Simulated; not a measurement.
# Na2Ge3Al2, HSE06: a self-consistent calculation at fixed positions

Program: an electronic-structure code (development build), plane waves with its own PAW datasets. The cell is a crystal's, with a point defect. It was generated, and needn't be a real material.

## Input

Lengths are in Å, energies in eV and positions fractional. Keys for the starting density, mixing and convergence are left out.

```yaml
crystal:
  lattice:
    - [4.590917, -0.0132, -0.055087]
    - [-0.0132, 4.440853, -0.065559]
    - [-0.098255, -0.116933, 7.912261]
  atoms:
    - { symbol: Na, position: [0.243281, 0.250314, 0.609211] }
    - { symbol: Na, position: [0.763122, 0.738793, 0.393478] }
    - { symbol: Ge, position: [0.245249, 0.244447, 0.216464] }
    - { symbol: Ge, position: [0.74946, 0.785907, 0.793379] }
    - { symbol: Al, position: [0.738164, 0.223573, 0.014917] }
    - { symbol: Al, position: [0.242033, 0.739868, 0.995837] }
    - { symbol: Ge, position: [0.737293, 0.254895, 0.282174] }
kpoints:
  mp_grid: { grid: [3, 3, 1], shift: [0, 0, 0] }
magnetization:
  spin_polarized: false
scf:
  occupations: { method: fermi_dirac }
hamiltonian:
  pseudopotentials: { kind: paw }
  xc: hse06
basis:
  ecutwfc: 420
```

## Result

The hybrid ran on the mesh above. Its free energy and density were then corrected to a 4×4×3 mesh, by adding the change that a PBE run showed between the two meshes.

- Free energy: -16933.4095 eV per cell, -2419.0585 eV per atom (its zero depends on the PAW datasets)
- Valence electrons: 66
- k-points at the start of the run: 5
- Spin: not polarised

Electrons near each atom are the smooth valence density's integral over a sphere (radii in Å: Na 1.40, Ge 1.40, Al 1.40). The spheres may overlap, only waves up to 11 Å⁻¹ are summed, and the values aren't ionic charges.

| Atom | Electrons |
|---|---|
| Na 1 | 8.15 |
| Na 2 | 8.57 |
| Ge 3 | 13.07 |
| Ge 4 | 12.76 |
| Al 5 | 2.27 |
| Al 6 | 1.77 |
| Ge 7 | 13.49 |

Long-wave Fourier components of the smooth valence density, as its integral over the cell times exp(-iG·r), in electrons:

| h k l | d, Å | Re | Im |
|---|---|---|---|
| 0 0 1 | 7.908 | -4.72 | -13.1 |
| 1 0 0 | 4.590 | 0.28 | 12.0 |
| 0 1 0 | 4.439 | 2.26 | -11.9 |
| 1 0 -1 | 4.013 | 0.83 | -2.03 |
| 0 0 2 | 3.954 | -24.6 | 5.46 |
| 1 0 1 | 3.928 | -1.79 | -1.35 |
| 0 1 -1 | 3.921 | 24.5 | 0.18 |
| 0 1 1 | 3.823 | -21.5 | 5.41 |
| 1 -1 0 | 3.201 | 22.1 | 0.46 |
| 1 1 0 | 3.181 | -22.1 | 2.07 |
| 1 0 -2 | 3.033 | 26.3 | -8.01 |
| 0 1 -2 | 2.997 | 16.2 | 9.45 |
| 1 1 -1 | 2.991 | 6.69 | 9.95 |
| 1 -1 1 | 2.972 | -8.66 | 10.6 |

This state isn't known to be the ground state.
